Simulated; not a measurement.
# Ag4S6Ge2, PBE: a self-consistent calculation at fixed positions

Program: an electronic-structure code (development build), plane waves with its own PAW datasets. The cell is disordered. It was generated, and needn't be a real material.

## Input

Lengths are in Å, energies in eV and positions fractional. Keys for the starting density, mixing and convergence are left out.

```yaml
crystal:
  lattice:
    - [6.192278, 1.480685, -0.277768]
    - [-0.501886, 7.558948, 0.581717]
    - [1.408929, -0.05767, 6.270422]
  atoms:
    - { symbol: Ag, position: [0.509378, 0.463097, 0.431972] }
    - { symbol: Ag, position: [0.792838, 0.447589, 0.81911] }
    - { symbol: Ag, position: [0.003919, 0.206106, 0.401935] }
    - { symbol: Ag, position: [0.480185, 0.158596, 0.096] }
    - { symbol: S, position: [0.246961, 0.477861, 0.885688] }
    - { symbol: S, position: [0.725073, 0.886865, 0.402957] }
    - { symbol: S, position: [0.382097, 0.78196, 0.710636] }
    - { symbol: S, position: [0.918761, 0.577827, 0.207503] }
    - { symbol: S, position: [0.364279, 0.140693, 0.662209] }
    - { symbol: S, position: [0.098135, 0.014684, 0.990424] }
    - { symbol: Ge, position: [0.785759, 0.857815, 0.833251] }
    - { symbol: Ge, position: [0.180516, 0.79857, 0.347771] }
kpoints:
  mp_grid: { grid: [3, 3, 3], shift: [0.5, 0.5, 0.5] }
magnetization:
  spin_polarized: false
scf:
  occupations: { method: gaussian, width: 0.1278 }
  lower_state_search: "off"
hamiltonian:
  pseudopotentials: { kind: paw }
  xc: pbe
basis:
  ecutwfc: 420
```

## Result

- Free energy: -44357.1020 eV per cell, -3696.4252 eV per atom (its zero depends on the PAW datasets)
- Energy extrapolated to zero smearing: -44357.0762 eV per cell
- Valence electrons: 140
- k-points at the start of the run: 14
- Spin: not polarised

Electrons near each atom are the smooth valence density's integral over a sphere (radii in Å: Ag 1.40, S 1.32, Ge 1.40). The spheres may overlap, only waves up to 11 Å⁻¹ are summed, and the values aren't ionic charges.

| Atom | Electrons |
|---|---|
| Ag 1 | 17.79 |
| Ag 2 | 17.75 |
| Ag 3 | 17.76 |
| Ag 4 | 17.77 |
| S 5 | 4.93 |
| S 6 | 4.97 |
| S 7 | 4.96 |
| S 8 | 4.97 |
| S 9 | 4.93 |
| S 10 | 5.01 |
| Ge 11 | 12.30 |
| Ge 12 | 12.35 |

Long-wave Fourier components of the smooth valence density, as the integral over the cell of the density times exp(-iG·r), in electrons:

| h k l | d, Å | Re | Im |
|---|---|---|---|
| 0 1 0 | 7.493 | -3.76 | -13.4 |
| 0 0 1 | 6.333 | -7.06 | -5.58 |
| 1 0 0 | 6.204 | -3.50 | 8.20 |
| 1 1 0 | 5.197 | 7.58 | -5.26 |
| 0 1 1 | 4.896 | -0.59 | -10.0 |
| 1 0 1 | 4.842 | -24.2 | 9.62 |
| 0 1 -1 | 4.780 | 18.1 | 7.74 |
| 1 -1 0 | 4.447 | 7.22 | -18.7 |
| 1 1 1 | 4.358 | -20.1 | 2.27 |
| 1 0 -1 | 4.111 | 15.9 | 9.25 |
| 1 -1 1 | 3.828 | -16.3 | -16.3 |
| 0 2 0 | 3.747 | 0.51 | 9.81 |
| 1 1 -1 | 3.746 | -35.6 | 27.5 |
| 1 -1 -1 | 3.477 | -10.6 | -18.7 |

This state isn't known to be the ground state.
